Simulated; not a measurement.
# Re3BTb, r2SCAN: a self-consistent calculation at fixed positions

Program: an electronic-structure code (development build), plane waves with its own PAW datasets. The cell is a known structure type with other elements put in, then strained and with its atoms displaced. It was generated, and needn't be a real material.

## Input

Lengths are in Å, energies in eV and positions fractional. Keys for the starting density, mixing and convergence are left out.

```yaml
crystal:
  lattice:
    - [4.087491, 0.0543, -0.034037]
    - [0.0543, 4.056403, -0.035482]
    - [-0.034037, -0.035482, 4.271534]
  atoms:
    - { symbol: Re, position: [0.042166, 0.540546, 0.497983] }
    - { symbol: Re, position: [0.452955, 0.999104, 0.495282] }
    - { symbol: Re, position: [0.500025, 0.489626, 0.004517] }
    - { symbol: B, position: [0.48484, 0.523888, 0.476937] }
    - { symbol: Tb, position: [0.029717, 0.990229, 0.009347] }
kpoints:
  mp_grid: { grid: [5, 5, 4], shift: [0.0, 0.0, 0.5] }
magnetization:
  spin_polarized: false
scf:
  occupations: { method: fermi_dirac }
  lower_state_search: standard
hamiltonian:
  pseudopotentials: { kind: paw }
  xc: r2scan
basis:
  ecutwfc: 500
```

## Result

- Free energy: -42747.0015 eV per cell, -8549.4003 eV per atom (its zero depends on the PAW datasets)
- Energy extrapolated to zero smearing: -42746.9171 eV per cell
- Valence electrons: 67
- k-points at the start of the run: 50
- Spin: not polarised

Electrons near each atom are the smooth valence density's integral over a sphere (radii in Å: Re 1.40, B 1.15, Tb 1.40). The spheres may overlap, only waves up to 11 Å⁻¹ are summed, and the values aren't ionic charges.

| Atom | Electrons |
|---|---|
| Re 1 | 14.27 |
| Re 2 | 14.21 |
| Re 3 | 13.97 |
| B 4 | 4.37 |
| Tb 5 | 17.34 |

Long-wave Fourier components of the smooth valence density, as its integral over the cell times exp(-iG·r), in electrons:

| h k l | d, Å | Re | Im |
|---|---|---|---|
| 0 0 1 | 4.271 | 1.44 | -1.95 |
| 1 0 0 | 4.086 | 1.30 | -8.85 |
| 0 1 0 | 4.055 | 1.83 | 3.26 |
| 1 0 -1 | 2.976 | 4.73 | 2.68 |
| 0 1 -1 | 2.965 | 4.37 | -1.82 |
| 1 0 1 | 2.929 | 4.20 | 2.50 |
| 1 1 0 | 2.917 | 6.07 | 0.67 |
| 0 1 1 | 2.916 | 4.51 | -2.48 |
| 1 -1 0 | 2.841 | 4.54 | -5.00 |
| 1 1 -1 | 2.436 | 26.4 | -1.33 |
| 1 1 1 | 2.383 | 25.4 | -2.57 |
| 1 -1 1 | 2.366 | 25.8 | -1.86 |
| 1 -1 -1 | 2.365 | 26.1 | -0.66 |
| 0 0 2 | 2.135 | 24.3 | -0.61 |

This state isn't known to be the ground state.
